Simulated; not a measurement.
# Er2Yb2P2Se8, r2SCAN: a self-consistent calculation at fixed positions

Program: an electronic-structure code (development build), plane waves with its own PAW datasets. The cell is a known structure type with other elements put in, then strained and with its atoms displaced. It was generated, and needn't be a real material.

## Input

Lengths are in Å, energies in eV and positions fractional. Keys for the starting density, mixing and convergence are left out.

```yaml
crystal:
  lattice:
    - [-10.806034, -0.069989, 0.032022]
    - [-0.044361, -5.378373, 3.382375]
    - [0.024672, 5.345039, 3.328899]
  atoms:
    - { symbol: Er, position: [0.49309, 0.605713, 0.613083] }
    - { symbol: Er, position: [0.996449, 0.601149, 0.580603] }
    - { symbol: Yb, position: [0.498998, 0.105831, 0.092514] }
    - { symbol: Yb, position: [0.000183, 0.135407, 0.124205] }
    - { symbol: P, position: [0.251446, 0.437633, 0.884386] }
    - { symbol: P, position: [0.741781, 0.859238, 0.437052] }
    - { symbol: Se, position: [0.747674, 0.922977, 0.79805] }
    - { symbol: Se, position: [0.255517, 0.786942, 0.914118] }
    - { symbol: Se, position: [0.258319, 0.400045, 0.199308] }
    - { symbol: Se, position: [0.751784, 0.224027, 0.397608] }
    - { symbol: Se, position: [0.582489, 0.669997, 0.210705] }
    - { symbol: Se, position: [0.429065, 0.224746, 0.674084] }
    - { symbol: Se, position: [0.930354, 0.668241, 0.220354] }
    - { symbol: Se, position: [0.085333, 0.195311, 0.636892] }
kpoints:
  mp_grid: { grid: [2, 3, 3], shift: [0.5, 0.5, 0.5] }
magnetization:
  spin_polarized: false
scf:
  occupations: { method: fermi_dirac, width: 0.077 }
  lower_state_search: standard
hamiltonian:
  pseudopotentials: { kind: paw }
  xc: r2scan
basis:
  ecutwfc: 500
```

## Result

- Free energy: -97160.2528 eV per cell, -6940.0181 eV per atom (its zero depends on the PAW datasets)
- Energy extrapolated to zero smearing: -97159.9320 eV per cell
- Valence electrons: 230
- k-points at the start of the run: 9
- Spin: not polarised

Electrons near each atom are the smooth valence density's integral over a sphere (radii in Å: Er 1.40, Yb 1.40, P 1.39, Se 1.40). The spheres may overlap, only waves up to 11 Å⁻¹ are summed, and the values aren't ionic charges.

| Atom | Electrons |
|---|---|
| Er 1 | 20.00 |
| Er 2 | 20.04 |
| Yb 3 | 21.99 |
| Yb 4 | 21.96 |
| P 5 | 5.00 |
| P 6 | 4.81 |
| Se 7 | 15.19 |
| Se 8 | 15.20 |
| Se 9 | 15.25 |
| Se 10 | 14.98 |
| Se 11 | 15.13 |
| Se 12 | 15.09 |
| Se 13 | 15.10 |
| Se 14 | 15.01 |

Long-wave Fourier components of the smooth valence density, as its integral over the cell times exp(-iG·r), in electrons:

| h k l | d, Å | Re | Im |
|---|---|---|---|
| 1 0 0 | 10.805 | -1.72 | -0.90 |
| 0 1 0 | 5.714 | -1.20 | -9.01 |
| 0 0 1 | 5.663 | 0.44 | -9.26 |
| 2 0 0 | 5.403 | 47.6 | 2.06 |
| 0 1 -1 | 5.361 | 49.1 | -4.59 |
| 1 1 0 | 5.076 | -15.8 | 16.1 |
| 1 -1 0 | 5.027 | 13.6 | 20.2 |
| 1 0 -1 | 5.020 | -23.9 | -9.46 |
| 1 0 1 | 5.012 | 7.71 | -27.0 |
| 1 1 -1 | 4.827 | 4.71 | -0.81 |
| 1 -1 1 | 4.778 | -4.94 | 4.92 |
| 2 1 0 | 3.949 | -8.99 | -10.2 |
| 2 0 -1 | 3.913 | -9.54 | 8.14 |
| 2 0 1 | 3.905 | -12.2 | -5.39 |

This state isn't known to be the ground state.
